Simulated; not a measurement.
# Mg4Pt2Ge2In, PBE with spin-orbit coupling: a self-consistent calculation at fixed positions

Program: an electronic-structure code (development build), plane waves with its own PAW datasets. The cell is a crystal's, with a point defect. It was generated, and needn't be a real material.

## Input

Lengths are in Å, energies in eV and positions fractional. Keys for the starting density, mixing and convergence are left out.

```yaml
crystal:
  lattice:
    - [2.273512, 4.018144, -0.051796]
    - [-2.392983, 4.087121, -0.046653]
    - [-0.010327, -0.114133, 9.498353]
  atoms:
    - { symbol: Mg, position: [0.336533, 0.338477, 0.581806] }
    - { symbol: Mg, position: [0.669321, 0.680817, 0.074835] }
    - { symbol: Mg, position: [0.335448, 0.327856, 0.913142] }
    - { symbol: Mg, position: [0.651647, 0.674723, 0.42767] }
    - { symbol: Pt, position: [0.353241, 0.360695, 0.250604] }
    - { symbol: Pt, position: [0.674884, 0.665046, 0.748409] }
    - { symbol: Ge, position: [0.021601, 0.973567, 0.24623] }
    - { symbol: Ge, position: [0.009955, 0.974444, 0.758493] }
    - { symbol: In, position: [0.919065, 0.98587, 0.993894] }
kpoints:
  mp_grid: { grid: [5, 5, 2], shift: [0.5, 0.5, 0.5] }
magnetization:
  noncollinear: true
  spin_orbit: true
scf:
  occupations: { method: fermi_dirac }
hamiltonian:
  pseudopotentials: { kind: paw_fr }
  xc: pbe
basis:
  ecutwfc: 420
```

## Result

- Free energy: -47000.1638 eV per cell, -5222.2404 eV per atom (its zero depends on the PAW datasets)
- Energy extrapolated to zero smearing: -47000.1174 eV per cell
- Valence electrons: 117
- k-points at the start of the run: 25
- Spin: spinor wavefunctions, with every site's spin moment under 0.01 μB

Electrons near each atom are the smooth valence density's integral over a sphere (radii in Å: Mg 1.40, Pt 1.40, Ge 1.40, In 1.40). The spheres may overlap, only waves up to 11 Å⁻¹ are summed, and the values aren't ionic charges.

| Atom | Electrons |
|---|---|
| Mg 1 | 8.79 |
| Mg 2 | 9.07 |
| Mg 3 | 9.08 |
| Mg 4 | 8.77 |
| Pt 5 | 16.87 |
| Pt 6 | 16.90 |
| Ge 7 | 13.02 |
| Ge 8 | 13.13 |
| In 9 | 12.08 |

Long-wave Fourier components of the smooth valence density, as its integral over the cell times exp(-iG·r), in electrons:

| h k l | d, Å | Re | Im |
|---|---|---|---|
| 0 0 1 | 9.496 | 12.7 | 1.57 |
| 0 0 2 | 4.748 | -24.3 | 1.39 |
| 0 1 0 | 4.095 | 0.91 | 6.26 |
| 1 1 0 | 4.050 | 3.68 | 8.91 |
| 1 0 0 | 3.992 | -0.59 | 3.42 |
| 0 1 -1 | 3.774 | 18.8 | -0.38 |
| 1 1 -1 | 3.759 | -2.92 | 9.43 |
| 0 1 1 | 3.747 | 2.49 | 2.02 |
| 1 0 -1 | 3.699 | 19.6 | 2.71 |
| 1 1 1 | 3.693 | 16.8 | 1.46 |
| 1 0 1 | 3.661 | -0.69 | 6.53 |
| 0 0 3 | 3.165 | 5.19 | 1.27 |
| 1 1 -2 | 3.119 | -12.2 | -0.99 |
| 0 1 -2 | 3.116 | -6.79 | -3.19 |

This state isn't known to be the ground state.
